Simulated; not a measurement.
# Fe2W2O8, r2SCAN: a self-consistent calculation at fixed positions

Program: an electronic-structure code (development build), plane waves with its own PAW datasets. The cell is a known structure type with other elements put in, at an estimated volume. It was generated, and needn't be a real material.

## Input

Lengths are in Å, energies in eV and positions fractional. Keys for the starting density, mixing and convergence are left out.

```yaml
crystal:
  lattice:
    - [4.77139218, 0.0, 0.0]
    - [0.0, 5.69040321, 0.0]
    - [-0.09815484, 0.0, 4.93242368]
  atoms:
    - { symbol: Fe, position: [0.5, 0.6856, 0.25] }
    - { symbol: Fe, position: [0.5, 0.3144, 0.75] }
    - { symbol: W, position: [0.0, 0.18, 0.25] }
    - { symbol: W, position: [0.0, 0.82, 0.75] }
    - { symbol: O, position: [0.211, 0.102, 0.943] }
    - { symbol: O, position: [0.789, 0.102, 0.557] }
    - { symbol: O, position: [0.789, 0.898, 0.057] }
    - { symbol: O, position: [0.211, 0.898, 0.443] }
    - { symbol: O, position: [0.25, 0.374, 0.393] }
    - { symbol: O, position: [0.75, 0.374, 0.107] }
    - { symbol: O, position: [0.75, 0.626, 0.607] }
    - { symbol: O, position: [0.25, 0.626, 0.893] }
kpoints:
  mp_grid: { grid: [4, 3, 4], shift: [0.5, 0.0, 0.0] }
magnetization:
  spin_polarized: false
scf:
  occupations: { method: cold, width: 0.0163 }
  lower_state_search: "off"
hamiltonian:
  pseudopotentials: { kind: paw }
  xc: r2scan
basis:
  ecutwfc: 500
```

## Result

- Free energy: -34314.4090 eV per cell, -2859.5341 eV per atom (its zero depends on the PAW datasets)
- Energy extrapolated to zero smearing: -34314.4090 eV per cell
- Valence electrons: 108
- k-points at the start of the run: 16
- Spin: not polarised

Electrons near each atom are the smooth valence density's integral over a sphere (radii in Å: Fe 1.40, W 1.40, O 0.95). The spheres may overlap, only waves up to 11 Å⁻¹ are summed, and the values aren't ionic charges.

| Atom | Electrons |
|---|---|
| Fe 1 | 15.35 |
| Fe 2 | 15.35 |
| W 3 | 13.86 |
| W 4 | 13.86 |
| O 5 | 5.83 |
| O 6 | 5.83 |
| O 7 | 5.83 |
| O 8 | 5.83 |
| O 9 | 5.82 |
| O 10 | 5.82 |
| O 11 | 5.82 |
| O 12 | 5.82 |

Long-wave Fourier components of the smooth valence density, as the integral over the cell of the density times exp(-iG·r), in electrons:

| h k l | d, Å | Re | Im |
|---|---|---|---|
| 0 1 0 | 5.690 | 0.56 | 0.00 |
| 1 0 0 | 4.770 | -1.59 | 0.00 |
| 0 1 1 | 3.727 | 2.70 | 0.00 |
| 0 1 -1 | 3.727 | -2.70 | 0.00 |
| 1 1 0 | 3.656 | 20.8 | 0.00 |
| 1 -1 0 | 3.656 | 20.8 | 0.00 |
| 1 1 -1 | 2.959 | 32.6 | 0.00 |
| 1 -1 -1 | 2.959 | -32.6 | 0.00 |
| 1 1 1 | 2.916 | -31.8 | 0.00 |
| 1 -1 1 | 2.916 | 31.8 | 0.00 |
| 0 2 0 | 2.845 | -19.1 | 0.00 |
| 0 0 2 | 2.466 | -16.2 | 0.00 |
| 0 2 1 | 2.465 | -8.37 | 0.00 |
| 0 2 -1 | 2.465 | 8.37 | 0.00 |

This state isn't known to be the ground state. Spin polarisation was switched off, and a magnetic state may lie much lower.
